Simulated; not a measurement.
# F8Cs3Nb2, a composed functional: a self-consistent calculation at fixed positions

Program: an electronic-structure code (development build), plane waves with its own PAW datasets. The cell is a known structure type with other elements put in, at an estimated volume. It was generated, and needn't be a real material.

## Input

Lengths are in Å, energies in eV and positions fractional. Keys for the starting density, mixing and convergence are left out.

```yaml
crystal:
  lattice:
    - [3.235163, 5.603465, 0.0]
    - [-3.235163, 5.603465, 0.0]
    - [0.0, -3.735643, 7.592237]
  atoms:
    - { symbol: F, position: [0.2696, 0.2696, 0.3045] }
    - { symbol: F, position: [0.7653, 0.2696, 0.3045] }
    - { symbol: F, position: [0.2696, 0.7653, 0.3045] }
    - { symbol: F, position: [0.2347, 0.7304, 0.6955] }
    - { symbol: F, position: [0.7304, 0.7304, 0.6955] }
    - { symbol: F, position: [0.7304, 0.2347, 0.6955] }
    - { symbol: F, position: [0.3178, 0.3179, 0.9535] }
    - { symbol: F, position: [0.6822, 0.6821, 0.0465] }
    - { symbol: Cs, position: [0.0, 0.0, 0.0] }
    - { symbol: Cs, position: [0.80016, 0.80006, 0.40038] }
    - { symbol: Cs, position: [0.19984, 0.19994, 0.59962] }
    - { symbol: Nb, position: [0.40522, 0.40532, 0.21576] }
    - { symbol: Nb, position: [0.59478, 0.59468, 0.78424] }
kpoints:
  mp_grid: { grid: [4, 4, 3], shift: [0.5, 0.5, 0.5] }
magnetization:
  spin_polarized: false
scf:
  occupations: { method: methfessel_paxton, width: 0.0684 }
  lower_state_search: "off"
hamiltonian:
  pseudopotentials: { kind: paw }
  xc: { exchange: rpw86, correlation: vwn5 }
basis:
  ecutwfc: 420
```

## Result

- Free energy: -33251.7475 eV per cell, -2557.8267 eV per atom (its zero depends on the PAW datasets)
- Energy extrapolated to zero smearing: -33251.7382 eV per cell
- Valence electrons: 109
- k-points at the start of the run: 24
- Spin: not polarised

Electrons near each atom are the smooth valence density's integral over a sphere (radii in Å: F 0.96, Cs 1.40, Nb 1.40). The spheres may overlap, only waves up to 11 Å⁻¹ are summed, and the values aren't ionic charges.

| Atom | Electrons |
|---|---|
| F 1 | 6.75 |
| F 2 | 6.75 |
| F 3 | 6.75 |
| F 4 | 6.75 |
| F 5 | 6.75 |
| F 6 | 6.75 |
| F 7 | 6.74 |
| F 8 | 6.74 |
| Cs 9 | 6.70 |
| Cs 10 | 6.71 |
| Cs 11 | 6.71 |
| Nb 12 | 11.77 |
| Nb 13 | 11.77 |

Long-wave Fourier components of the smooth valence density, as its integral over the cell times exp(-iG·r), in electrons:

| h k l | d, Å | Re | Im |
|---|---|---|---|
| 0 0 1 | 7.592 | -0.39 | 0.00 |
| 0 1 0 | 5.441 | -14.2 | 0.00 |
| 1 0 0 | 5.441 | -14.2 | 0.00 |
| 1 1 -1 | 5.441 | -14.2 | 0.00 |
| 0 1 -1 | 5.028 | 7.91 | 0.00 |
| 1 0 -1 | 5.028 | 7.93 | 0.00 |
| 1 1 0 | 5.028 | 7.93 | 0.00 |
| 0 1 1 | 3.994 | -17.6 | 0.00 |
| 1 1 -2 | 3.994 | -17.6 | 0.00 |
| 1 0 1 | 3.994 | -17.6 | 0.00 |
| 0 0 2 | 3.796 | -26.2 | 0.00 |
| 0 1 -2 | 3.535 | 11.4 | 0.00 |
| 1 0 -2 | 3.535 | 11.5 | 0.00 |
| 1 1 1 | 3.535 | 11.4 | 0.00 |

This state isn't known to be the ground state.
